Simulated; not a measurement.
# Br8Sm2La2, PBE: a self-consistent calculation at fixed positions

Program: an electronic-structure code (development build), plane waves with its own PAW datasets. The cell is a known structure type with other elements put in, at an estimated volume. It was generated, and needn't be a real material.

## Input

Lengths are in Å, energies in eV and positions fractional. Keys for the starting density, mixing and convergence are left out.

```yaml
crystal:
  lattice:
    - [-1.531758, 0.0, 7.871369]
    - [6.923663, 0.0, 0.0]
    - [2.695953, 6.896053, 3.935684]
  atoms:
    - { symbol: Br, position: [0.86823, 0.63283, 0.87414] }
    - { symbol: Br, position: [0.25763, 0.99303, 0.87414] }
    - { symbol: Br, position: [0.13177, 0.36717, 0.12586] }
    - { symbol: Br, position: [0.74237, 0.00697, 0.12586] }
    - { symbol: Sm, position: [0.86491, 0.61491, 0.27018] }
    - { symbol: Sm, position: [0.13509, 0.38509, 0.72982] }
    - { symbol: La, position: [0.50078, 0.75078, 0.99844] }
    - { symbol: La, position: [0.49922, 0.24922, 0.00156] }
    - { symbol: Br, position: [0.44406, 0.3537, 0.35554] }
    - { symbol: Br, position: [0.2004, 0.79076, 0.35554] }
    - { symbol: Br, position: [0.55594, 0.6463, 0.64446] }
    - { symbol: Br, position: [0.7996, 0.20924, 0.64446] }
kpoints:
  mp_grid: { grid: [3, 3, 3], shift: [0.0, 0.0, 0.5] }
magnetization:
  spin_polarized: false
scf:
  occupations: { method: cold, width: 0.0328 }
  lower_state_search: "off"
hamiltonian:
  pseudopotentials: { kind: paw }
  xc: pbe
basis:
  ecutwfc: 420
```

## Result

- Free energy: -51266.6675 eV per cell, -4272.2223 eV per atom (its zero depends on the PAW datasets)
- Energy extrapolated to zero smearing: -51266.6675 eV per cell
- Valence electrons: 110
- k-points at the start of the run: 10
- Spin: not polarised

Electrons near each atom are the smooth valence density's integral over a sphere (radii in Å: Br 1.40, Sm 1.40, La 1.40). The spheres may overlap, only waves up to 11 Å⁻¹ are summed, and the values aren't ionic charges.

| Atom | Electrons |
|---|---|
| Br 1 | 6.13 |
| Br 2 | 6.13 |
| Br 3 | 6.13 |
| Br 4 | 6.13 |
| Sm 5 | 13.67 |
| Sm 6 | 13.67 |
| La 7 | 8.27 |
| La 8 | 8.27 |
| Br 9 | 6.11 |
| Br 10 | 6.11 |
| Br 11 | 6.11 |
| Br 12 | 6.11 |

Long-wave Fourier components of the smooth valence density, as its integral over the cell times exp(-iG·r), in electrons:

| h k l | d, Å | Re | Im |
|---|---|---|---|
| 0 0 1 | 6.896 | 16.2 | 0.00 |
| 1 0 0 | 6.836 | 0.57 | 0.00 |
| 1 0 1 | 6.836 | 0.57 | 0.00 |
| 0 1 0 | 6.096 | -20.1 | 0.00 |
| 0 1 1 | 6.096 | 20.1 | 0.00 |
| 1 -1 -1 | 4.399 | 17.6 | 0.00 |
| 1 -1 1 | 4.399 | -17.6 | 0.00 |
| 1 0 -1 | 3.970 | -15.7 | 0.00 |
| 1 0 2 | 3.970 | -15.7 | 0.00 |
| 2 0 1 | 3.936 | 21.0 | 0.00 |
| 1 1 0 | 3.894 | -18.9 | 0.00 |
| 1 1 2 | 3.894 | 18.9 | 0.00 |
| 0 1 2 | 3.808 | 4.80 | 0.00 |
| 0 1 -1 | 3.808 | -4.80 | 0.00 |

This state isn't known to be the ground state.
